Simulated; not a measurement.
# YPt3, a composed functional: a self-consistent calculation at fixed positions

Program: an electronic-structure code (development build), plane waves with its own PAW datasets. The cell is a crystal's, with a point defect. It was generated, and needn't be a real material.

## Input

Lengths are in Å, energies in eV and positions fractional. Keys for the starting density, mixing and convergence are left out.

```yaml
crystal:
  lattice:
    - [4.015939, 0.004363, -0.006969]
    - [0.004363, 3.9999, 0.034803]
    - [-0.006969, 0.034803, 4.114162]
  atoms:
    - { symbol: "Y", position: [0.07668, 0.509469, 0.4271] }
    - { symbol: Pt, position: [0.491599, 0.993388, 0.520836] }
    - { symbol: Pt, position: [0.494354, 0.496577, 0.945833] }
    - { symbol: Pt, position: [0.93928, 0.029831, 0.989906] }
kpoints:
  mp_grid: { grid: [3, 3, 3], shift: [0, 0, 0] }
magnetization:
  spin_polarized: false
scf:
  occupations: { method: fermi_dirac }
hamiltonian:
  pseudopotentials: { kind: paw }
  xc: { exchange: pbe, correlation: pbe, exx: { coeff: 0.203 } }
basis:
  ecutwfc: 420
```

## Result

The hybrid ran on the mesh above. Its free energy and density were then corrected to a 5×5×5 mesh, by adding the change that a PBE run showed between the two meshes.

- Free energy: -41420.7900 eV per cell, -10355.1975 eV per atom (its zero depends on the PAW datasets)
- Valence electrons: 65
- k-points at the start of the run: 14
- Spin: not polarised

Electrons near each atom are the smooth valence density's integral over a sphere (radii in Å: Y 1.40, Pt 1.40). The spheres may overlap, only waves up to 11 Å⁻¹ are summed, and the values aren't ionic charges.

| Atom | Electrons |
|---|---|
| Y 1 | 9.33 |
| Pt 2 | 17.25 |
| Pt 3 | 17.25 |
| Pt 4 | 17.18 |

Long-wave Fourier components of the smooth valence density, as its integral over the cell times exp(-iG·r), in electrons:

| h k l | d, Å | Re | Im |
|---|---|---|---|
| 0 0 1 | 4.114 | 6.54 | 4.00 |
| 1 0 0 | 4.016 | -8.20 | 0.50 |
| 0 1 0 | 3.999 | 6.23 | -1.82 |
| 0 1 1 | 2.893 | -5.25 | -2.15 |
| 1 0 -1 | 2.879 | 7.31 | 12.4 |
| 1 0 1 | 2.869 | 5.15 | -0.02 |
| 0 1 -1 | 2.843 | -5.73 | -3.53 |
| 1 1 0 | 2.837 | 5.94 | 4.14 |
| 1 -1 0 | 2.831 | 4.20 | 7.61 |
| 1 -1 -1 | 2.348 | 25.4 | -0.37 |
| 1 1 1 | 2.346 | 27.4 | 4.65 |
| 1 1 -1 | 2.325 | 25.7 | -2.48 |
| 1 -1 1 | 2.316 | 25.7 | 6.73 |
| 0 0 2 | 2.057 | 20.1 | 5.62 |

This state isn't known to be the ground state.
